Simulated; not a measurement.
# Ca2Se2, a composed functional: a self-consistent calculation at fixed positions

Program: an electronic-structure code (development build), plane waves with its own PAW datasets. The cell is strained, with displaced atoms. It was generated, and needn't be a real material.

## Input

Lengths are in Å, energies in eV and positions fractional. Keys for the starting density, mixing and convergence are left out.

```yaml
crystal:
  lattice:
    - [-2.975731, 0.001222, 2.991365]
    - [2.965325, -0.004772, 2.980959]
    - [-0.005994, 5.953385, -0.00355]
  atoms:
    - { symbol: Ca, position: [0.962629, 0.989898, 0.008171] }
    - { symbol: Ca, position: [0.506299, 0.505483, 0.505237] }
    - { symbol: Se, position: [0.976021, 0.030126, 0.496135] }
    - { symbol: Se, position: [0.501475, 0.486857, 0.999263] }
kpoints:
  mp_grid: { grid: [3, 3, 2], shift: [0, 0, 0] }
magnetization:
  spin_polarized: false
scf:
  occupations: { method: fermi_dirac }
hamiltonian:
  pseudopotentials: { kind: paw }
  xc:
    exchange: pbe
    correlation: pbe
    exx: { coeff: 0.312, omega: 0.269 }
basis:
  ecutwfc: 420
```

## Result

The hybrid ran on the mesh above. Its free energy and density were then corrected to a 4×4×3 mesh, by adding the change that a PBE run showed between the two meshes.

- Free energy: -14586.1920 eV per cell, -3646.5480 eV per atom (its zero depends on the PAW datasets)
- Valence electrons: 52
- k-points at the start of the run: 10
- Spin: not polarised

Electrons near each atom are the smooth valence density's integral over a sphere (radii in Å: Ca 1.40, Se 1.40). The spheres may overlap, only waves up to 11 Å⁻¹ are summed, and the values aren't ionic charges.

| Atom | Electrons |
|---|---|
| Ca 1 | 8.38 |
| Ca 2 | 8.38 |
| Se 3 | 15.19 |
| Se 4 | 15.19 |

Long-wave Fourier components of the smooth valence density, as its integral over the cell times exp(-iG·r), in electrons:

| h k l | d, Å | Re | Im |
|---|---|---|---|
| 0 0 1 | 5.953 | 0.00 | -0.44 |
| 1 0 0 | 4.219 | -0.34 | 4.04 |
| 0 1 0 | 4.205 | -0.20 | -2.88 |
| 1 0 1 | 3.443 | -11.4 | -1.34 |
| 1 0 -1 | 3.442 | -11.6 | 0.38 |
| 0 1 -1 | 3.438 | -11.2 | 2.31 |
| 0 1 1 | 3.431 | -11.3 | 0.58 |
| 1 1 0 | 2.986 | 32.7 | 1.60 |
| 0 0 2 | 2.977 | 32.8 | -0.30 |
| 1 -1 0 | 2.970 | 32.1 | 3.55 |
| 1 1 -1 | 2.671 | -0.31 | 3.25 |
| 1 1 1 | 2.668 | -0.16 | 2.68 |
| 1 -1 1 | 2.660 | 0.59 | -3.66 |
| 1 -1 -1 | 2.656 | 0.33 | -3.11 |

This state isn't known to be the ground state.
